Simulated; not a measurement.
# Cr2Na2O8, a composed functional: a self-consistent calculation at fixed positions

Program: an electronic-structure code (development build), plane waves with its own PAW datasets. The cell is a known structure type with other elements put in, at an estimated volume. It was generated, and needn't be a real material.

## Input

Lengths are in Å, energies in eV and positions fractional. Keys for the starting density, mixing and convergence are left out.

```yaml
crystal:
  lattice:
    - [4.9435477, 0.0, 0.0]
    - [0.0, 5.89571837, 0.0]
    - [-0.10169539, 0.0, 5.11039001]
  atoms:
    - { symbol: Cr, position: [0.5, 0.6856, 0.25] }
    - { symbol: Cr, position: [0.5, 0.3144, 0.75] }
    - { symbol: Na, position: [0.0, 0.18, 0.25] }
    - { symbol: Na, position: [0.0, 0.82, 0.75] }
    - { symbol: O, position: [0.211, 0.102, 0.943] }
    - { symbol: O, position: [0.789, 0.102, 0.557] }
    - { symbol: O, position: [0.789, 0.898, 0.057] }
    - { symbol: O, position: [0.211, 0.898, 0.443] }
    - { symbol: O, position: [0.25, 0.374, 0.393] }
    - { symbol: O, position: [0.75, 0.374, 0.107] }
    - { symbol: O, position: [0.75, 0.626, 0.607] }
    - { symbol: O, position: [0.25, 0.626, 0.893] }
kpoints:
  mp_grid: { grid: [4, 3, 4], shift: [0.5, 0.5, 0.5] }
magnetization:
  spin_polarized: false
scf:
  occupations: { method: fermi_dirac, width: 0.038 }
  lower_state_search: "off"
hamiltonian:
  pseudopotentials: { kind: paw }
  xc:
    exchange: { pbe: { weight: 1.0, kappa: 0.777, mu: 0.19 } }
    correlation: pbe
basis:
  ecutwfc: 420
```

## Result

- Free energy: -14198.5036 eV per cell, -1183.2086 eV per atom (its zero depends on the PAW datasets)
- Energy extrapolated to zero smearing: -14198.4644 eV per cell
- Valence electrons: 94
- k-points at the start of the run: 16
- Spin: not polarised

Electrons near each atom are the smooth valence density's integral over a sphere (radii in Å: Cr 1.40, Na 1.40, O 0.95). The spheres may overlap, only waves up to 11 Å⁻¹ are summed, and the values aren't ionic charges.

| Atom | Electrons |
|---|---|
| Cr 1 | 12.76 |
| Cr 2 | 12.76 |
| Na 3 | 10.03 |
| Na 4 | 10.03 |
| O 5 | 5.33 |
| O 6 | 5.33 |
| O 7 | 5.33 |
| O 8 | 5.33 |
| O 9 | 5.37 |
| O 10 | 5.37 |
| O 11 | 5.37 |
| O 12 | 5.37 |

Long-wave Fourier components of the smooth valence density, as its integral over the cell times exp(-iG·r), in electrons:

| h k l | d, Å | Re | Im |
|---|---|---|---|
| 0 1 0 | 5.896 | -0.46 | 0.00 |
| 1 0 0 | 4.943 | -2.13 | 0.00 |
| 0 1 1 | 3.862 | 1.25 | 0.00 |
| 0 1 -1 | 3.862 | -1.25 | 0.00 |
| 1 1 0 | 3.788 | 18.1 | 0.00 |
| 1 -1 0 | 3.788 | 18.1 | 0.00 |
| 1 1 -1 | 3.065 | 28.5 | 0.00 |
| 1 -1 -1 | 3.065 | -28.5 | 0.00 |
| 1 1 1 | 3.021 | -27.8 | 0.00 |
| 1 -1 1 | 3.021 | 27.8 | 0.00 |
| 0 2 0 | 2.948 | -16.3 | 0.00 |
| 0 0 2 | 2.555 | -13.7 | 0.00 |
| 0 2 1 | 2.554 | -6.66 | 0.00 |
| 0 2 -1 | 2.554 | 6.66 | 0.00 |

This state isn't known to be the ground state.
